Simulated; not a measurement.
# ClPrO4Bi2, PBE +U: a self-consistent calculation at fixed positions

Program: an electronic-structure code (development build), plane waves with its own PAW datasets. The cell is a known structure type with other elements put in, at an estimated volume. It was generated, and needn't be a real material.

## Input

Lengths are in Å, energies in eV and positions fractional. Keys for the starting density, mixing and convergence are left out.

```yaml
crystal:
  lattice:
    - [3.86013794, 0.0, 0.0]
    - [0.0, 3.86013794, 0.0]
    - [0.0, 0.0, 8.94156285]
  atoms:
    - { symbol: Cl, position: [0.0, 0.0, 0.5] }
    - { symbol: Pr, position: [0.0, 0.0, 0.0], spin: 2.0 }
    - { symbol: O, position: [0.5, 0.0, 0.848] }
    - { symbol: O, position: [0.0, 0.5, 0.848] }
    - { symbol: O, position: [0.5, 0.0, 0.152] }
    - { symbol: O, position: [0.0, 0.5, 0.152] }
    - { symbol: Bi, position: [0.5, 0.5, 0.7193] }
    - { symbol: Bi, position: [0.5, 0.5, 0.2807] }
kpoints:
  mp_grid: { grid: [5, 5, 2], shift: [0.0, 0.0, 0.0] }
magnetization:
  spin_polarized: true
scf:
  occupations: { method: gaussian, width: 0.1033 }
hamiltonian:
  pseudopotentials: { kind: paw }
  xc: pbe
  hubbard:
    projectors: all-electron-ortho-atomic
    sites: [{ species: Pr, l: f, u_eff: 3.75 }]
basis:
  ecutwfc: 420
```

## Result

- Free energy: -35081.6220 eV per cell, -4385.2028 eV per atom (its zero depends on the PAW datasets)
- Energy extrapolated to zero smearing: -35081.6194 eV per cell
- Valence electrons: 74
- k-points at the start of the run: 26 (the crystal's symmetry wasn't imposed)
- Spin: collinear
- Total spin moment of the cell: about 2.0 μB

Electrons near each atom are the smooth valence density's integral over a sphere (radii in Å: Cl 1.28, Pr 1.40, O 0.95, Bi 1.40). The spheres may overlap, only waves up to 11 Å⁻¹ are summed, and the values aren't ionic charges. The spin moments are the program's own, from other spheres that don't overlap.

| Atom | Electrons | Spin moment, μB |
|---|---|---|
| Cl 1 | 6.19 | 0.00 |
| Pr 2 | 10.63 | 1.86 |
| O 3 | 5.72 | -0.01 |
| O 4 | 5.72 | -0.01 |
| O 5 | 5.72 | -0.01 |
| O 6 | 5.72 | -0.01 |
| Bi 7 | 12.72 | 0.00 |
| Bi 8 | 12.72 | 0.00 |

Eigenvalues of the Hubbard occupation matrices (spin up; spin down):

- Pr 2 4f: 0.01 0.02 0.02 0.02 0.04 0.97 1.00; 0.01 0.01 0.01 0.01 0.01 0.02 0.04

Long-wave Fourier components of the smooth valence density, as its integral over the cell times exp(-iG·r), in electrons:

| h k l | d, Å | Re | Im |
|---|---|---|---|
| 0 0 1 | 8.942 | 13.4 | 0.00 |
| 0 0 2 | 4.471 | -13.2 | 0.00 |
| 0 1 0 | 3.860 | -7.11 | 0.00 |
| 1 0 0 | 3.860 | -7.11 | 0.00 |
| 0 1 1 | 3.544 | 6.29 | 0.00 |
| 0 1 -1 | 3.544 | 6.29 | 0.00 |
| 1 0 1 | 3.544 | 6.29 | 0.00 |
| 1 0 -1 | 3.544 | 6.29 | 0.00 |
| 0 0 3 | 2.981 | -6.71 | 0.00 |
| 0 1 2 | 2.922 | 23.0 | 0.00 |
| 0 1 -2 | 2.922 | 23.0 | 0.00 |
| 1 0 2 | 2.922 | 23.0 | 0.00 |
| 1 0 -2 | 2.922 | 23.0 | 0.00 |
| 1 1 0 | 2.729 | 5.08 | 0.00 |

This state isn't known to be the ground state. An open f shell has many self-consistent states, and a run often ends in a higher one.
